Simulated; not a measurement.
# Ga4Ca2Al4, PBE with spin-orbit coupling: a self-consistent calculation at fixed positions

Program: an electronic-structure code (development build), plane waves with its own PAW datasets. The cell is strained, with displaced atoms. It was generated, and needn't be a real material.

## Input

Lengths are in Å, energies in eV and positions fractional. Keys for the starting density, mixing and convergence are left out.

```yaml
crystal:
  lattice:
    - [-2.095334, 2.087177, 5.439754]
    - [4.212996, 0.039125, -0.006524]
    - [0.078249, 8.469339, -0.01646]
  atoms:
    - { symbol: Ga, position: [0.778356, 0.39109, 0.30771] }
    - { symbol: Ga, position: [0.777757, 0.384944, 0.810828] }
    - { symbol: Ga, position: [0.2316, 0.621808, 0.199423] }
    - { symbol: Ga, position: [0.217348, 0.616103, 0.687153] }
    - { symbol: Ca, position: [0.002037, 0.012189, 0.000338] }
    - { symbol: Ca, position: [0.991848, 0.001597, 0.505688] }
    - { symbol: Al, position: [0.494271, 0.22646, 0.625339] }
    - { symbol: Al, position: [0.503555, 0.249233, 0.13223] }
    - { symbol: Al, position: [0.501796, 0.755621, 0.875978] }
    - { symbol: Al, position: [0.503896, 0.751923, 0.371298] }
kpoints:
  mp_grid: { grid: [4, 5, 3], shift: [0.0, 0.5, 0.0] }
magnetization:
  noncollinear: true
  spin_orbit: true
scf:
  occupations: { method: fermi_dirac }
hamiltonian:
  pseudopotentials: { kind: paw_fr }
  xc: pbe
basis:
  ecutwfc: 420
```

## Result

- Free energy: -20919.4653 eV per cell, -2091.9465 eV per atom (its zero depends on the PAW datasets)
- Energy extrapolated to zero smearing: -20919.4142 eV per cell
- Valence electrons: 84
- k-points at the start of the run: 31
- Spin: spinor wavefunctions, with every site's spin moment under 0.01 μB

Electrons near each atom are the smooth valence density's integral over a sphere (radii in Å: Ga 1.40, Ca 1.40, Al 1.40). The spheres may overlap, only waves up to 11 Å⁻¹ are summed, and the values aren't ionic charges.

| Atom | Electrons |
|---|---|
| Ga 1 | 12.32 |
| Ga 2 | 12.31 |
| Ga 3 | 12.32 |
| Ga 4 | 12.31 |
| Ca 5 | 8.47 |
| Ca 6 | 8.50 |
| Al 7 | 2.16 |
| Al 8 | 2.20 |
| Al 9 | 2.15 |
| Al 10 | 2.22 |

Long-wave Fourier components of the smooth valence density, as its integral over the cell times exp(-iG·r), in electrons:

| h k l | d, Å | Re | Im |
|---|---|---|---|
| 0 0 1 | 7.902 | -0.68 | -0.23 |
| 1 0 1 | 5.499 | -0.74 | 1.73 |
| 1 0 0 | 5.441 | 16.3 | 0.31 |
| 0 0 2 | 3.951 | -17.5 | 0.02 |
| 1 0 2 | 3.941 | -18.6 | 0.42 |
| 1 -1 0 | 3.932 | -19.0 | 0.41 |
| 0 1 0 | 3.924 | -17.2 | 0.10 |
| 1 0 -1 | 3.877 | -0.10 | -0.57 |
| 0 1 1 | 3.740 | 1.12 | -0.42 |
| 1 -1 1 | 3.690 | 0.74 | -0.37 |
| 1 -1 -1 | 3.372 | 0.24 | -0.15 |
| 0 1 -1 | 3.326 | -0.16 | -1.53 |
| 0 1 2 | 3.014 | 45.5 | -2.33 |
| 1 -1 2 | 2.959 | 45.0 | 0.29 |

This state isn't known to be the ground state.
